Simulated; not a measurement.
# N8Be4Si4, a composed functional: a self-consistent calculation at fixed positions

Program: an electronic-structure code (development build), plane waves with its own PAW datasets. The cell is strained, with displaced atoms. It was generated, and needn't be a real material.

## Input

Lengths are in Å, energies in eV and positions fractional. Keys for the starting density, mixing and convergence are left out.

```yaml
crystal:
  lattice:
    - [4.963255, 0.267619, -0.134409]
    - [0.309023, 5.787811, -0.144667]
    - [-0.126226, -0.117657, 4.633853]
  atoms:
    - { symbol: "N", position: [0.080914, 0.129232, 0.363326] }
    - { symbol: "N", position: [0.923423, 0.876604, 0.885061] }
    - { symbol: "N", position: [0.422018, 0.612244, 0.898638] }
    - { symbol: "N", position: [0.600001, 0.389054, 0.377353] }
    - { symbol: Be, position: [0.078734, 0.619589, 0.015553] }
    - { symbol: Be, position: [0.886433, 0.370913, 0.496672] }
    - { symbol: Be, position: [0.407462, 0.129759, 0.524905] }
    - { symbol: Be, position: [0.581807, 0.873193, 0.012781] }
    - { symbol: "N", position: [0.080271, 0.6382, 0.383468] }
    - { symbol: "N", position: [0.949678, 0.371607, 0.873216] }
    - { symbol: "N", position: [0.415348, 0.138037, 0.877284] }
    - { symbol: "N", position: [0.569052, 0.860306, 0.364437] }
    - { symbol: Si, position: [0.070478, 0.116659, 0.009796] }
    - { symbol: Si, position: [0.915442, 0.86475, 0.490232] }
    - { symbol: Si, position: [0.406672, 0.636505, 0.525761] }
    - { symbol: Si, position: [0.545391, 0.36423, 0.987745] }
kpoints:
  mp_grid: { grid: [4, 3, 4], shift: [0.5, 0.5, 0.0] }
magnetization:
  spin_polarized: false
scf:
  occupations: { method: fermi_dirac }
  lower_state_search: "off"
hamiltonian:
  pseudopotentials: { kind: paw }
  xc:
    exchange: { pbe: { weight: 1.0, kappa: 0.458, mu: 0.1729 } }
    correlation: lda
basis:
  ecutwfc: 420
```

## Result

- Free energy: -6038.0244 eV per cell, -377.3765 eV per atom (its zero depends on the PAW datasets)
- Energy extrapolated to zero smearing: -6038.0244 eV per cell
- Valence electrons: 64
- k-points at the start of the run: 24
- Spin: not polarised

Electrons near each atom are the smooth valence density's integral over a sphere (radii in Å: N 1.02, Be 1.31, Si 1.40). The spheres may overlap, only waves up to 11 Å⁻¹ are summed, and the values aren't ionic charges.

| Atom | Electrons |
|---|---|
| N 1 | 5.32 |
| N 2 | 5.30 |
| N 3 | 5.45 |
| N 4 | 5.33 |
| Be 5 | 3.55 |
| Be 6 | 3.89 |
| Be 7 | 3.26 |
| Be 8 | 3.33 |
| N 9 | 5.48 |
| N 10 | 5.23 |
| N 11 | 5.44 |
| N 12 | 5.28 |
| Si 13 | 6.08 |
| Si 14 | 5.68 |
| Si 15 | 5.56 |
| Si 16 | 6.10 |

Long-wave Fourier components of the smooth valence density, as the integral over the cell of the density times exp(-iG·r), in electrons:

| h k l | d, Å | Re | Im |
|---|---|---|---|
| 0 1 0 | 5.758 | -0.70 | 0.20 |
| 1 0 0 | 4.937 | 0.49 | -1.01 |
| 0 0 1 | 4.625 | 0.90 | -0.76 |
| 1 1 0 | 3.959 | 2.26 | -0.32 |
| 0 1 -1 | 3.690 | -0.99 | -2.24 |
| 1 -1 0 | 3.567 | 2.75 | 0.16 |
| 0 1 1 | 3.527 | 1.65 | -3.08 |
| 1 0 -1 | 3.463 | -0.95 | -1.00 |
| 1 0 1 | 3.294 | 0.45 | -0.93 |
| 1 1 -1 | 3.121 | 1.26 | 1.50 |
| 1 1 1 | 2.906 | -2.02 | -0.05 |
| 0 2 0 | 2.879 | -1.21 | -0.07 |
| 1 -1 -1 | 2.836 | 1.38 | 0.60 |
| 1 -1 1 | 2.814 | 1.48 | 0.83 |

This state isn't known to be the ground state.
